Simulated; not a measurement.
# YbAl2Ge2, BLYP: a self-consistent calculation at fixed positions

Program: an electronic-structure code (development build), plane waves with its own PAW datasets. The cell is a known structure type with other elements put in, then strained and with its atoms displaced. It was generated, and needn't be a real material.

## Input

Lengths are in Å, energies in eV and positions fractional. Keys for the starting density, mixing and convergence are left out.

```yaml
crystal:
  lattice:
    - [4.053351, 0.005515, 0.008614]
    - [-2.0219, 3.526671, -0.000205]
    - [0.014804, 0.00814, 7.036928]
  atoms:
    - { symbol: Yb, position: [0.953797, 0.967653, 0.012004] }
    - { symbol: Al, position: [0.326607, 0.685352, 0.641499] }
    - { symbol: Al, position: [0.647657, 0.34561, 0.380139] }
    - { symbol: Ge, position: [0.354677, 0.630976, 0.267868] }
    - { symbol: Ge, position: [0.669763, 0.343708, 0.734774] }
kpoints:
  mp_grid: { grid: [5, 5, 3], shift: [0.5, 0.5, 0.5] }
magnetization:
  spin_polarized: false
scf:
  occupations: { method: fermi_dirac }
  lower_state_search: "off"
hamiltonian:
  pseudopotentials: { kind: paw }
  xc: blyp
basis:
  ecutwfc: 420
```

## Result

- Free energy: -23511.0904 eV per cell, -4702.2181 eV per atom (its zero depends on the PAW datasets)
- Energy extrapolated to zero smearing: -23511.0551 eV per cell
- Valence electrons: 58
- k-points at the start of the run: 38
- Spin: not polarised

Electrons near each atom are the smooth valence density's integral over a sphere (radii in Å: Yb 1.40, Al 1.40, Ge 1.40). The spheres may overlap, only waves up to 11 Å⁻¹ are summed, and the values aren't ionic charges.

| Atom | Electrons |
|---|---|
| Yb 1 | 22.10 |
| Al 2 | 2.29 |
| Al 3 | 2.39 |
| Ge 4 | 13.41 |
| Ge 5 | 13.41 |

Long-wave Fourier components of the smooth valence density, as its integral over the cell times exp(-iG·r), in electrons:

| h k l | d, Å | Re | Im |
|---|---|---|---|
| 0 0 1 | 7.037 | 16.2 | -1.44 |
| 0 1 0 | 3.529 | 3.51 | 2.66 |
| 1 0 0 | 3.519 | 4.53 | 5.98 |
| 0 0 2 | 3.518 | -3.32 | -2.33 |
| 1 -1 0 | 3.511 | 10.4 | 2.49 |
| 0 1 1 | 3.158 | 33.4 | 3.46 |
| 1 0 1 | 3.154 | 2.26 | 4.97 |
| 0 1 -1 | 3.152 | 3.15 | 3.39 |
| 1 -1 1 | 3.145 | 35.9 | -3.09 |
| 1 0 -1 | 3.141 | 33.3 | 4.77 |
| 1 -1 -1 | 3.139 | -0.28 | 5.76 |
| 0 1 2 | 2.495 | 22.5 | 1.15 |
| 1 0 2 | 2.494 | 26.4 | 0.88 |
| 0 1 -2 | 2.489 | 26.6 | 6.31 |

This state isn't known to be the ground state.
